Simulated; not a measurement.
# Li3As, PBE0: a self-consistent calculation at fixed positions

Program: an electronic-structure code (development build), plane waves with its own PAW datasets. The cell is a known structure type with other elements put in, at an estimated volume. It was generated, and needn't be a real material.

## Input

Lengths are in Å, energies in eV and positions fractional. Keys for the starting density, mixing and convergence are left out.

```yaml
crystal:
  lattice:
    - [0.0, 3.195116, 3.195116]
    - [3.195116, 0.0, 3.195116]
    - [3.195116, 3.195116, 0.0]
  atoms:
    - { symbol: Li, position: [0.5, 0.5, 0.5] }
    - { symbol: Li, position: [0.25, 0.25, 0.25] }
    - { symbol: Li, position: [0.75, 0.75, 0.75] }
    - { symbol: As, position: [0.0, 0.0, 0.0] }
kpoints:
  mp_grid: { grid: [3, 3, 3], shift: [0, 0, 0] }
magnetization:
  spin_polarized: false
scf:
  occupations: { method: fermi_dirac }
hamiltonian:
  pseudopotentials: { kind: paw }
  xc: pbe0
basis:
  ecutwfc: 420
```

## Result

The hybrid ran on the mesh above. Its free energy and density were then corrected to a 5×5×5 mesh, by adding the change that a PBE run showed between the two meshes.

- Free energy: -5474.5043 eV per cell, -1368.6261 eV per atom (its zero depends on the PAW datasets)
- Valence electrons: 24
- k-points at the start of the run: 4
- Spin: not polarised

Electrons near each atom are the smooth valence density's integral over a sphere (radii in Å: Li 1.40, As 1.40). The spheres may overlap, only waves up to 11 Å⁻¹ are summed, and the values aren't ionic charges.

| Atom | Electrons |
|---|---|
| Li 1 | 2.48 |
| Li 2 | 2.70 |
| Li 3 | 2.70 |
| As 4 | 14.02 |

Long-wave Fourier components of the smooth valence density, as the integral over the cell of the density times exp(-iG·r), in electrons:

| h k l | d, Å | Re | Im |
|---|---|---|---|
| 0 1 0 | 3.689 | 9.45 | 0.00 |
| 1 0 0 | 3.689 | 9.45 | 0.00 |
| 1 1 1 | 3.689 | 9.45 | 0.00 |
| 0 0 1 | 3.689 | 9.45 | 0.00 |
| 0 1 1 | 3.195 | 8.55 | 0.00 |
| 1 0 1 | 3.195 | 8.55 | 0.00 |
| 1 1 0 | 3.195 | 8.55 | 0.00 |
| 1 -1 0 | 2.259 | 12.7 | 0.00 |
| 0 1 -1 | 2.259 | 12.7 | 0.00 |
| 1 0 -1 | 2.259 | 12.7 | 0.00 |
| 1 2 1 | 2.259 | 12.7 | 0.00 |
| 2 1 1 | 2.259 | 12.7 | 0.00 |
| 1 1 2 | 2.259 | 12.7 | 0.00 |
| 1 2 2 | 1.927 | 5.31 | 0.00 |

This state isn't known to be the ground state.
